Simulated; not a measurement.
# Be2Fe2Se4Tl3S3As, r2SCAN: a self-consistent calculation at fixed positions

Program: an electronic-structure code (development build), plane waves with its own PAW datasets. The cell is a stack of two films. It was generated, and needn't be a real material.

## Input

Lengths are in Å, energies in eV and positions fractional. Keys for the starting density, mixing and convergence are left out.

```yaml
crystal:
  lattice:
    - [6.326344, -0.016184, -0.02682]
    - [-1.924218, -6.035695, -0.027612]
    - [-0.04055, 0.056944, 9.738105]
  atoms:
    - { symbol: Be, position: [0.344756, 0.589514, 0.317879] }
    - { symbol: Be, position: [0.862669, 0.5922, 0.100168] }
    - { symbol: Fe, position: [0.819623, 0.076571, 0.32778] }
    - { symbol: Fe, position: [0.335362, 0.076158, 0.107011] }
    - { symbol: Se, position: [0.485544, 0.992541, 0.310985] }
    - { symbol: Se, position: [0.47462, 0.448154, 0.109787] }
    - { symbol: Se, position: [0.976188, 0.459676, 0.347524] }
    - { symbol: Se, position: [0.004393, 0.993261, 0.127224] }
    - { symbol: Tl, position: [0.214303, 0.524176, 0.820676] }
    - { symbol: Tl, position: [0.363768, 0.055705, 0.610715] }
    - { symbol: Tl, position: [0.760726, 0.683941, 0.619511] }
    - { symbol: S, position: [0.890475, 0.199271, 0.541468] }
    - { symbol: S, position: [0.656462, 0.328097, 0.836698] }
    - { symbol: S, position: [0.043748, 0.957824, 0.844545] }
    - { symbol: As, position: [0.689534, 0.032331, 0.894908] }
kpoints:
  mp_grid: { grid: [3, 3, 2], shift: [0.5, 0.0, 0.0] }
magnetization:
  spin_polarized: false
scf:
  occupations: { method: fermi_dirac, width: 0.06 }
  lower_state_search: "off"
hamiltonian:
  pseudopotentials: { kind: paw }
  xc: r2scan
basis:
  ecutwfc: 500
```

## Result

- Free energy: -73024.8353 eV per cell, -4868.3224 eV per atom (its zero depends on the PAW datasets)
- Energy extrapolated to zero smearing: -73024.7783 eV per cell
- Valence electrons: 172
- k-points at the start of the run: 10
- Spin: not polarised

Electrons near each atom are the smooth valence density's integral over a sphere (radii in Å: Be 1.31, Fe 1.40, Se 1.40, Tl 1.40, S 1.32, As 1.40). The spheres may overlap, only waves up to 11 Å⁻¹ are summed, and the values aren't ionic charges.

| Atom | Electrons |
|---|---|
| Be 1 | 1.49 |
| Be 2 | 1.31 |
| Fe 3 | 16.24 |
| Fe 4 | 16.11 |
| Se 5 | 15.45 |
| Se 6 | 15.12 |
| Se 7 | 15.09 |
| Se 8 | 15.41 |
| Tl 9 | 11.13 |
| Tl 10 | 11.19 |
| Tl 11 | 11.17 |
| S 12 | 5.29 |
| S 13 | 5.49 |
| S 14 | 5.19 |
| As 15 | 14.18 |

Long-wave Fourier components of the smooth valence density, as its integral over the cell times exp(-iG·r), in electrons:

| h k l | d, Å | Re | Im |
|---|---|---|---|
| 0 0 1 | 9.737 | 12.5 | -26.9 |
| 0 1 0 | 6.040 | 36.9 | -21.5 |
| 1 0 0 | 6.032 | -4.18 | 9.14 |
| 0 1 -1 | 5.160 | 20.6 | 10.8 |
| 1 0 -1 | 5.155 | -10.6 | -12.5 |
| 1 -1 0 | 5.106 | -6.90 | 1.39 |
| 0 1 1 | 5.106 | -7.11 | -22.1 |
| 1 0 1 | 5.101 | -12.8 | -17.5 |
| 0 0 2 | 4.869 | -18.0 | -1.03 |
| 1 -1 1 | 4.523 | 24.4 | -2.43 |
| 1 -1 -1 | 4.522 | 22.9 | -9.53 |
| 0 1 -2 | 3.813 | -5.82 | 2.57 |
| 1 0 -2 | 3.810 | 21.6 | -15.3 |
| 0 1 2 | 3.769 | 3.42 | -5.48 |

This state isn't known to be the ground state.
